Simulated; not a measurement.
# Cu2La2Se2O2, r2SCAN: a self-consistent calculation at fixed positions

Program: an electronic-structure code (development build), plane waves with its own PAW datasets. The cell matches entry 1532344 of the Crystallography Open Database, at 1.002 times its volume per atom.

## Input

Lengths are in Å, energies in eV and positions fractional. Keys for the starting density, mixing and convergence are left out.

```yaml
crystal:
  lattice:
    - [4.069144, 0.0, 0.0]
    - [0.0, 4.069144, 0.0]
    - [0.0, 0.0, 8.801878]
  atoms:
    - { symbol: Cu, position: [0.25, 0.75, 0.5] }
    - { symbol: Cu, position: [0.75, 0.25, 0.5] }
    - { symbol: La, position: [0.25, 0.25, 0.1398] }
    - { symbol: La, position: [0.75, 0.75, 0.8602] }
    - { symbol: Se, position: [0.25, 0.25, 0.6698] }
    - { symbol: Se, position: [0.75, 0.75, 0.3302] }
    - { symbol: O, position: [0.25, 0.75, 0.0] }
    - { symbol: O, position: [0.75, 0.25, 0.0] }
kpoints:
  mp_grid: { grid: [5, 5, 2], shift: [0.5, 0.5, 0.5] }
magnetization:
  spin_polarized: false
scf:
  occupations: { method: fermi_dirac }
  lower_state_search: "off"
hamiltonian:
  pseudopotentials: { kind: paw }
  xc: r2scan
basis:
  ecutwfc: 500
```

## Result

- Free energy: -37897.8313 eV per cell, -4737.2289 eV per atom (its zero depends on the PAW datasets)
- Energy extrapolated to zero smearing: -37897.8313 eV per cell
- Valence electrons: 104
- k-points at the start of the run: 6
- Spin: not polarised

Electrons near each atom are the smooth valence density's integral over a sphere (radii in Å: Cu 1.40, La 1.40, Se 1.40, O 0.95). The spheres may overlap, only waves up to 11 Å⁻¹ are summed, and the values aren't ionic charges.

| Atom | Electrons |
|---|---|
| Cu 1 | 18.45 |
| Cu 2 | 18.45 |
| La 3 | 8.27 |
| La 4 | 8.27 |
| Se 5 | 15.18 |
| Se 6 | 15.18 |
| O 7 | 5.74 |
| O 8 | 5.74 |

Long-wave Fourier components of the smooth valence density, as its integral over the cell times exp(-iG·r), in electrons:

| h k l | d, Å | Re | Im |
|---|---|---|---|
| 0 0 1 | 8.802 | -27.4 | 0.00 |
| 0 0 2 | 4.401 | 27.5 | 0.00 |
| 0 1 1 | 3.693 | 13.2 | 0.00 |
| 0 1 -1 | 3.693 | -13.2 | 0.00 |
| 1 0 1 | 3.693 | 13.2 | 0.00 |
| 1 0 -1 | 3.693 | -13.2 | 0.00 |
| 0 1 2 | 2.988 | -26.3 | 0.00 |
| 0 1 -2 | 2.988 | 26.3 | 0.00 |
| 1 0 2 | 2.988 | -26.3 | 0.00 |
| 1 0 -2 | 2.988 | 26.3 | 0.00 |
| 0 0 3 | 2.934 | -5.19 | 0.00 |
| 1 1 0 | 2.877 | 8.90 | 0.00 |
| 1 -1 0 | 2.877 | -8.90 | 0.00 |
| 1 1 1 | 2.735 | -13.8 | 0.00 |

This state isn't known to be the ground state.
